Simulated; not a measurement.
# O, r2SCAN: a self-consistent calculation at fixed positions

Program: an electronic-structure code (development build), plane waves with its own PAW datasets. The system is an isolated atom, molecule or cluster in a periodic box.

## Input

Lengths are in Å, energies in eV and positions fractional. Keys for the starting density, mixing and convergence are left out.

```yaml
crystal:
  lattice:
    - [9.415753, 0.0, 0.0]
    - [0.0, 11.500456, 0.0]
    - [0.0, 0.0, 11.365667]
  atoms:
    - { symbol: O, position: [0.960186, 0.795519, 0.467286] }
kpoints:
  mp_grid: { grid: [1, 1, 1], shift: [0.0, 0.0, 0.0] }
magnetization:
  spin_polarized: false
scf:
  occupations: { method: fermi_dirac, width: 0.0816 }
  lower_state_search: "off"
hamiltonian:
  pseudopotentials: { kind: paw }
  xc: r2scan
basis:
  ecutwfc: 500
```

## Result

- Free energy: -560.5739 eV per cell, -560.5739 eV per atom (its zero depends on the PAW datasets)
- Energy extrapolated to zero smearing: -560.4181 eV per cell
- Valence electrons: 6
- k-points at the start of the run: 1
- Spin: not polarised

Electrons near each atom are the smooth valence density's integral over a sphere (radii in Å: O 0.95). The spheres may overlap, only waves up to 11 Å⁻¹ are summed, and the values aren't ionic charges.

| Atom | Electrons |
|---|---|
| O 1 | 5.02 |

Long-wave Fourier components of the smooth valence density, as its integral over the cell times exp(-iG·r), in electrons:

| h k l | d, Å | Re | Im |
|---|---|---|---|
| 0 1 0 | 11.501 | 1.65 | 5.60 |
| 0 0 1 | 11.366 | -5.71 | -1.19 |
| 1 0 0 | 9.416 | 5.59 | 1.43 |
| 0 1 1 | 8.084 | -0.46 | -5.67 |
| 0 1 -1 | 8.084 | -2.68 | -5.01 |
| 1 1 0 | 7.285 | 0.20 | 5.62 |
| 1 -1 0 | 7.285 | 2.87 | -4.83 |
| 1 0 1 | 7.251 | -5.04 | -2.47 |
| 1 0 -1 | 7.251 | -5.61 | -0.25 |
| 1 1 1 | 6.133 | 0.92 | -5.39 |
| 1 1 -1 | 6.133 | -1.31 | -5.31 |
| 1 -1 1 | 6.133 | -3.70 | 4.04 |
| 1 -1 -1 | 6.133 | -1.78 | 5.18 |
| 0 2 0 | 5.750 | -4.54 | 2.93 |

This state isn't known to be the ground state.
